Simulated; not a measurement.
# LuBi2O3Br, PBEsol: a self-consistent calculation at fixed positions

Program: an electronic-structure code (development build), plane waves with its own PAW datasets. The cell is a crystal's, with a point defect. It was generated, and needn't be a real material.

## Input

Lengths are in Å, energies in eV and positions fractional. Keys for the starting density, mixing and convergence are left out.

```yaml
crystal:
  lattice:
    - [3.811971, -0.038926, -0.03088]
    - [-0.038926, 3.680099, 0.028607]
    - [-0.073326, 0.067928, 8.811516]
  atoms:
    - { symbol: Lu, position: [0.991604, 0.028064, 0.002885] }
    - { symbol: Bi, position: [0.548088, 0.490318, 0.719053] }
    - { symbol: Bi, position: [0.482087, 0.486441, 0.270404] }
    - { symbol: O, position: [0.002499, 0.500388, 0.860909] }
    - { symbol: O, position: [0.51987, 0.020764, 0.148676] }
    - { symbol: O, position: [0.99904, 0.489874, 0.145737] }
    - { symbol: Br, position: [0.992205, 0.979678, 0.504864] }
kpoints:
  mp_grid: { grid: [5, 5, 2], shift: [0.0, 0.0, 0.5] }
magnetization:
  spin_polarized: false
scf:
  occupations: { method: fermi_dirac, width: 0.0103 }
  lower_state_search: "off"
hamiltonian:
  pseudopotentials: { kind: paw }
  xc: pbesol
total_charge: 2
basis:
  ecutwfc: 420
```

## Result

- Free energy: -43541.2713 eV per cell, -6220.1816 eV per atom (its zero depends on the PAW datasets)
- Energy extrapolated to zero smearing: -43541.2697 eV per cell
- Valence electrons: 78
- k-points at the start of the run: 25
- Spin: not polarised

Electrons near each atom are the smooth valence density's integral over a sphere (radii in Å: Lu 1.40, Bi 1.40, O 0.95, Br 1.40). The spheres may overlap, only waves up to 11 Å⁻¹ are summed, and the values aren't ionic charges.

| Atom | Electrons |
|---|---|
| Lu 1 | 23.03 |
| Bi 2 | 12.48 |
| Bi 3 | 12.77 |
| O 4 | 5.64 |
| O 5 | 5.69 |
| O 6 | 5.69 |
| Br 7 | 5.85 |

Long-wave Fourier components of the smooth valence density, as its integral over the cell times exp(-iG·r), in electrons:

| h k l | d, Å | Re | Im |
|---|---|---|---|
| 0 0 1 | 8.810 | 23.6 | -5.33 |
| 0 0 2 | 4.405 | 1.09 | -7.46 |
| 1 0 0 | 3.811 | 9.79 | 3.56 |
| 0 1 0 | 3.679 | -1.24 | -5.16 |
| 1 0 -1 | 3.518 | 24.3 | -3.30 |
| 1 0 1 | 3.477 | 18.2 | 4.77 |
| 0 1 1 | 3.414 | 13.3 | -7.88 |
| 0 1 -1 | 3.377 | 15.3 | -0.18 |
| 0 0 3 | 2.937 | 9.39 | -1.05 |
| 1 0 -2 | 2.905 | 31.1 | -4.62 |
| 1 0 2 | 2.859 | 34.0 | 3.84 |
| 0 1 2 | 2.845 | 32.5 | -5.51 |
| 0 1 -2 | 2.803 | 33.9 | 2.78 |
| 1 -1 0 | 2.675 | 18.7 | 1.52 |

This state isn't known to be the ground state.
